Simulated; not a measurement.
# KCsSeBr6, LDA: a self-consistent calculation at fixed positions

Program: an electronic-structure code (development build), plane waves with its own PAW datasets. The cell is a crystal's, with a point defect. It was generated, and needn't be a real material.

## Input

Lengths are in Å, energies in eV and positions fractional. Keys for the starting density, mixing and convergence are left out.

```yaml
crystal:
  lattice:
    - [-0.002753, 5.331119, 5.35933]
    - [5.349686, -0.019317, 5.375894]
    - [5.337837, 5.335835, -0.007469]
  atoms:
    - { symbol: K, position: [0.253057, 0.236696, 0.261474] }
    - { symbol: Cs, position: [0.727561, 0.747252, 0.758861] }
    - { symbol: Se, position: [0.999113, 0.998068, 0.977623] }
    - { symbol: Br, position: [0.757162, 0.243478, 0.24656] }
    - { symbol: Br, position: [0.247079, 0.752888, 0.240083] }
    - { symbol: Br, position: [0.248876, 0.779068, 0.748586] }
    - { symbol: Br, position: [0.761095, 0.228103, 0.774791] }
    - { symbol: Br, position: [0.252107, 0.219919, 0.75226] }
    - { symbol: Br, position: [0.729303, 0.752688, 0.266821] }
kpoints:
  mp_grid: { grid: [3, 3, 3], shift: [0.5, 0.5, 0.0] }
magnetization:
  spin_polarized: false
scf:
  occupations: { method: fermi_dirac, width: 0.0877 }
  lower_state_search: "off"
hamiltonian:
  pseudopotentials: { kind: paw }
  xc: lda
basis:
  ecutwfc: 420
```

## Result

- Free energy: -28555.3113 eV per cell, -3172.8124 eV per atom (its zero depends on the PAW datasets)
- Energy extrapolated to zero smearing: -28555.3113 eV per cell
- Valence electrons: 76
- k-points at the start of the run: 14
- Spin: not polarised

Electrons near each atom are the smooth valence density's integral over a sphere (radii in Å: K 1.40, Cs 1.40, Se 1.40, Br 1.40). The spheres may overlap, only waves up to 11 Å⁻¹ are summed, and the values aren't ionic charges.

| Atom | Electrons |
|---|---|
| K 1 | 7.77 |
| Cs 2 | 6.67 |
| Se 3 | 14.82 |
| Br 4 | 5.98 |
| Br 5 | 5.99 |
| Br 6 | 6.06 |
| Br 7 | 6.07 |
| Br 8 | 6.00 |
| Br 9 | 5.96 |

Long-wave Fourier components of the smooth valence density, as its integral over the cell times exp(-iG·r), in electrons:

| h k l | d, Å | Re | Im |
|---|---|---|---|
| 0 1 0 | 6.200 | 18.0 | -0.44 |
| 0 0 1 | 6.181 | 14.7 | 0.89 |
| 1 0 0 | 6.174 | 13.1 | -0.79 |
| 1 1 1 | 6.170 | 17.5 | 2.82 |
| 1 1 0 | 5.371 | 11.2 | -3.32 |
| 0 1 1 | 5.345 | 10.9 | 3.24 |
| 1 0 1 | 5.343 | 11.1 | 2.84 |
| 0 1 -1 | 3.797 | 14.3 | -2.98 |
| 1 2 1 | 3.792 | 14.5 | 3.21 |
| 1 0 -1 | 3.786 | 14.1 | -0.98 |
| 1 -1 0 | 3.784 | 14.2 | -0.10 |
| 2 1 1 | 3.780 | 14.0 | 1.28 |
| 1 1 2 | 3.774 | 13.8 | 4.39 |
| 1 2 0 | 3.242 | 12.1 | 1.87 |

This state isn't known to be the ground state.
